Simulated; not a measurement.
# S3HLa, r2SCAN: a self-consistent calculation at fixed positions

Program: an electronic-structure code (development build), plane waves with its own PAW datasets. The cell is a known structure type with other elements put in, at an estimated volume. It was generated, and needn't be a real material.

## Input

Lengths are in Å, energies in eV and positions fractional. Keys for the starting density, mixing and convergence are left out.

```yaml
crystal:
  lattice:
    - [4.473815, 0.0, 0.0]
    - [0.0, 4.473815, 0.0]
    - [0.0, 0.0, 4.473815]
  atoms:
    - { symbol: S, position: [0.5, 0.5, 0.0] }
    - { symbol: S, position: [0.0, 0.5, 0.5] }
    - { symbol: S, position: [0.5, 0.0, 0.5] }
    - { symbol: H, position: [0.5, 0.5, 0.5] }
    - { symbol: La, position: [0.0, 0.0, 0.0] }
kpoints:
  mp_grid: { grid: [4, 4, 4], shift: [0.0, 0.0, 0.0] }
magnetization:
  spin_polarized: false
scf:
  occupations: { method: cold, width: 0.2605 }
  lower_state_search: "off"
hamiltonian:
  pseudopotentials: { kind: paw }
  xc: r2scan
basis:
  ecutwfc: 500
```

## Result

- Free energy: -9000.6382 eV per cell, -1800.1276 eV per atom (its zero depends on the PAW datasets)
- Energy extrapolated to zero smearing: -9000.6248 eV per cell
- Valence electrons: 30
- k-points at the start of the run: 10
- Spin: not polarised

Electrons near each atom are the smooth valence density's integral over a sphere (radii in Å: S 1.32, H 0.66, La 1.40). The spheres may overlap, only waves up to 11 Å⁻¹ are summed, and the values aren't ionic charges.

| Atom | Electrons |
|---|---|
| S 1 | 5.16 |
| S 2 | 5.16 |
| S 3 | 5.16 |
| H 4 | 0.44 |
| La 5 | 8.04 |

Long-wave Fourier components of the smooth valence density, as its integral over the cell times exp(-iG·r), in electrons:

| h k l | d, Å | Re | Im |
|---|---|---|---|
| 0 0 1 | 4.474 | 1.62 | 0.00 |
| 0 1 0 | 4.474 | 1.62 | 0.00 |
| 1 0 0 | 4.474 | 1.62 | 0.00 |
| 0 1 1 | 3.163 | 1.97 | 0.00 |
| 0 1 -1 | 3.163 | 1.97 | 0.00 |
| 1 0 1 | 3.163 | 1.97 | 0.00 |
| 1 0 -1 | 3.163 | 1.97 | 0.00 |
| 1 1 0 | 3.163 | 1.97 | 0.00 |
| 1 -1 0 | 3.163 | 1.97 | 0.00 |
| 1 1 1 | 2.583 | 8.23 | 0.00 |
| 1 1 -1 | 2.583 | 8.23 | 0.00 |
| 1 -1 1 | 2.583 | 8.23 | 0.00 |
| 1 -1 -1 | 2.583 | 8.23 | 0.00 |
| 0 0 2 | 2.237 | 6.14 | 0.00 |

This state isn't known to be the ground state.
